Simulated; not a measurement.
# TbS2Rb, PBE: a self-consistent calculation at fixed positions

Program: an electronic-structure code (development build), plane waves with its own PAW datasets. The cell is disordered. It was generated, and needn't be a real material.

## Input

Lengths are in Å, energies in eV and positions fractional. Keys for the starting density, mixing and convergence are left out.

```yaml
crystal:
  lattice:
    - [4.735814, 0.216534, 0.136717]
    - [0.239525, 5.699206, -0.300985]
    - [0.799699, -0.964102, 4.541205]
  atoms:
    - { symbol: Tb, position: [0.006768, 0.122537, 0.543716] }
    - { symbol: S, position: [0.488729, 0.106193, 0.041298] }
    - { symbol: S, position: [0.240263, 0.578282, 0.753098] }
    - { symbol: Rb, position: [0.65582, 0.624638, 0.192272] }
kpoints:
  mp_grid: { grid: [4, 4, 4], shift: [0.0, 0.0, 0.5] }
magnetization:
  spin_polarized: false
scf:
  occupations: { method: fermi_dirac }
  lower_state_search: "off"
hamiltonian:
  pseudopotentials: { kind: paw }
  xc: pbe
basis:
  ecutwfc: 420
```

## Result

- Free energy: -15013.6905 eV per cell, -3753.4226 eV per atom (its zero depends on the PAW datasets)
- Energy extrapolated to zero smearing: -15013.2249 eV per cell
- Valence electrons: 40
- k-points at the start of the run: 32
- Spin: not polarised

Electrons near each atom are the smooth valence density's integral over a sphere (radii in Å: Tb 1.40, S 1.32, Rb 1.40). The spheres may overlap, only waves up to 11 Å⁻¹ are summed, and the values aren't ionic charges.

| Atom | Electrons |
|---|---|
| Tb 1 | 16.66 |
| S 2 | 5.18 |
| S 3 | 5.17 |
| Rb 4 | 7.54 |

Long-wave Fourier components of the smooth valence density, as its integral over the cell times exp(-iG·r), in electrons:

| h k l | d, Å | Re | Im |
|---|---|---|---|
| 0 1 0 | 5.480 | 5.88 | -6.81 |
| 1 0 0 | 4.613 | 7.13 | -0.24 |
| 0 0 1 | 4.455 | -7.58 | 1.51 |
| 0 1 -1 | 4.030 | -11.9 | 6.26 |
| 1 1 0 | 3.799 | 6.63 | -9.53 |
| 1 0 1 | 3.621 | -9.47 | 9.23 |
| 1 -1 0 | 3.309 | 10.0 | 7.97 |
| 1 -1 1 | 3.186 | -15.4 | -12.6 |
| 0 1 1 | 3.075 | -3.86 | 9.57 |
| 1 0 -1 | 2.905 | -19.7 | -4.54 |
| 1 1 -1 | 2.903 | -6.40 | 3.56 |
| 1 1 1 | 2.879 | -13.0 | 12.3 |
| 0 2 0 | 2.740 | 2.13 | -18.6 |
| 0 2 -1 | 2.679 | -0.54 | 6.00 |

This state isn't known to be the ground state.
